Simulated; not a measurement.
# TmAg3Pb2Br2O2, PBE: a self-consistent calculation at fixed positions

Program: an electronic-structure code (development build), plane waves with its own PAW datasets. The cell is a stack of two films. It was generated, and needn't be a real material.

## Input

Lengths are in Å, energies in eV and positions fractional. Keys for the starting density, mixing and convergence are left out.

```yaml
crystal:
  lattice:
    - [3.776186, 0.02964, 0.043121]
    - [-0.02964, -3.90625, 0.005282]
    - [0.18948, -0.023208, 16.650678]
  atoms:
    - { symbol: Tm, position: [0.17896, 0.472902, 0.081345] }
    - { symbol: Ag, position: [0.654063, 0.903956, 0.151738] }
    - { symbol: Pb, position: [0.465386, 0.42462, 0.497732] }
    - { symbol: Pb, position: [0.943023, 0.948296, 0.664003] }
    - { symbol: Ag, position: [0.418249, 0.461224, 0.864635] }
    - { symbol: Ag, position: [0.994885, 0.870428, 0.33104] }
    - { symbol: Br, position: [0.461807, 0.411701, 0.2933] }
    - { symbol: Br, position: [0.97682, 0.845132, 0.894008] }
    - { symbol: O, position: [0.498815, 0.966212, 0.583782] }
    - { symbol: O, position: [0.004016, 0.419411, 0.57385] }
kpoints:
  mp_grid: { grid: [5, 5, 1], shift: [0.0, 0.0, 0.0] }
magnetization:
  spin_polarized: false
scf:
  occupations: { method: fermi_dirac, width: 0.0138 }
  lower_state_search: "off"
hamiltonian:
  pseudopotentials: { kind: paw }
  xc: pbe
basis:
  ecutwfc: 420
```

## Result

- Free energy: -66195.0021 eV per cell, -6619.5002 eV per atom (its zero depends on the PAW datasets)
- Energy extrapolated to zero smearing: -66194.9895 eV per cell
- Valence electrons: 134
- k-points at the start of the run: 13
- Spin: not polarised

Electrons near each atom are the smooth valence density's integral over a sphere (radii in Å: Tm 1.40, Ag 1.40, Pb 1.40, Br 1.40, O 0.95). The spheres may overlap, only waves up to 11 Å⁻¹ are summed, and the values aren't ionic charges.

| Atom | Electrons |
|---|---|
| Tm 1 | 20.88 |
| Ag 2 | 18.11 |
| Pb 3 | 12.00 |
| Pb 4 | 11.94 |
| Ag 5 | 18.10 |
| Ag 6 | 17.93 |
| Br 7 | 6.10 |
| Br 8 | 6.23 |
| O 9 | 5.61 |
| O 10 | 5.61 |

Long-wave Fourier components of the smooth valence density, as its integral over the cell times exp(-iG·r), in electrons:

| h k l | d, Å | Re | Im |
|---|---|---|---|
| 0 0 1 | 16.647 | 6.13 | -13.8 |
| 0 0 2 | 8.324 | 2.87 | -13.7 |
| 0 0 3 | 5.549 | -11.8 | 5.06 |
| 0 0 4 | 4.162 | -43.6 | -27.2 |
| 0 1 0 | 3.906 | -9.73 | 11.2 |
| 0 1 1 | 3.805 | -5.24 | -5.82 |
| 0 1 -1 | 3.800 | -27.2 | 9.60 |
| 1 0 0 | 3.775 | 0.99 | -9.88 |
| 1 0 1 | 3.700 | -1.23 | -16.4 |
| 1 0 -1 | 3.664 | -8.73 | -4.75 |
| 0 1 2 | 3.540 | -25.2 | -22.6 |
| 0 1 -2 | 3.532 | -24.0 | -3.19 |
| 1 0 2 | 3.468 | -0.67 | -17.9 |
| 1 0 -2 | 3.409 | -13.6 | -9.04 |

This state isn't known to be the ground state.
